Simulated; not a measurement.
# Mo2Cd2O7Se, a composed functional: a self-consistent calculation at fixed positions

Program: an electronic-structure code (development build), plane waves with its own PAW datasets. The cell is a crystal's, with a point defect. It was generated, and needn't be a real material.

## Input

Lengths are in Å, energies in eV and positions fractional. Keys for the starting density, mixing and convergence are left out.

```yaml
crystal:
  lattice:
    - [0.096361, 5.461278, -0.073153]
    - [5.485561, 0.096361, -0.03284]
    - [2.826617, 2.858244, -6.042488]
  atoms:
    - { symbol: Mo, position: [0.398415, 0.137625, 0.740693] }
    - { symbol: Mo, position: [0.608081, 0.85719, 0.255765] }
    - { symbol: Cd, position: [0.890053, 0.631257, 0.743078] }
    - { symbol: Cd, position: [0.101231, 0.399912, 0.249804] }
    - { symbol: O, position: [0.137176, 0.287492, 0.91493] }
    - { symbol: Se, position: [0.784311, 0.949994, 0.427331] }
    - { symbol: O, position: [0.451844, 0.801907, 0.906463] }
    - { symbol: O, position: [0.311067, 0.657275, 0.399017] }
    - { symbol: O, position: [0.857575, 0.712587, 0.089149] }
    - { symbol: O, position: [0.216295, 0.015222, 0.594307] }
    - { symbol: O, position: [0.550647, 0.210052, 0.102868] }
    - { symbol: O, position: [0.687008, 0.360784, 0.584697] }
kpoints:
  mp_grid: { grid: [4, 4, 3], shift: [0.0, 0.5, 0.5] }
magnetization:
  spin_polarized: false
scf:
  occupations: { method: gaussian, width: 0.0147 }
  lower_state_search: "off"
hamiltonian:
  pseudopotentials: { kind: paw }
  xc: { exchange: { rpbe: 0.38, slater: 0.62 }, correlation: pbe }
total_charge: -1
basis:
  ecutwfc: 420
```

## Result

- Free energy: -35267.4336 eV per cell, -2938.9528 eV per atom (its zero depends on the PAW datasets)
- Energy extrapolated to zero smearing: -35267.4333 eV per cell
- Valence electrons: 127
- k-points at the start of the run: 24
- Spin: not polarised

Electrons near each atom are the smooth valence density's integral over a sphere (radii in Å: Mo 1.40, Cd 1.40, O 0.95, Se 1.40). The spheres may overlap, only waves up to 11 Å⁻¹ are summed, and the values aren't ionic charges.

| Atom | Electrons |
|---|---|
| Mo 1 | 13.91 |
| Mo 2 | 14.48 |
| Cd 3 | 18.58 |
| Cd 4 | 18.56 |
| O 5 | 5.58 |
| Se 6 | 15.75 |
| O 7 | 5.62 |
| O 8 | 5.83 |
| O 9 | 5.66 |
| O 10 | 5.54 |
| O 11 | 5.57 |
| O 12 | 5.80 |

Long-wave Fourier components of the smooth valence density, as its integral over the cell times exp(-iG·r), in electrons:

| h k l | d, Å | Re | Im |
|---|---|---|---|
| 0 0 1 | 5.988 | -9.93 | -4.13 |
| 1 0 1 | 5.016 | -0.31 | -9.23 |
| 0 1 1 | 5.006 | -10.0 | -3.97 |
| 0 1 0 | 4.964 | 1.25 | 6.67 |
| 1 0 0 | 4.917 | 6.14 | 9.29 |
| 1 1 1 | 3.937 | -1.75 | -6.49 |
| 1 -1 0 | 3.802 | -2.94 | 4.91 |
| 1 1 2 | 3.331 | 41.2 | 2.54 |
| 1 0 2 | 3.263 | -5.41 | 5.17 |
| 1 1 0 | 3.250 | -43.7 | 8.18 |
| 0 1 2 | 3.244 | 6.00 | 4.82 |
| 1 -1 1 | 3.225 | 44.5 | -2.35 |
| 0 1 -1 | 3.210 | -8.07 | -3.14 |
| 1 -1 -1 | 3.194 | -47.8 | -5.19 |

This state isn't known to be the ground state.
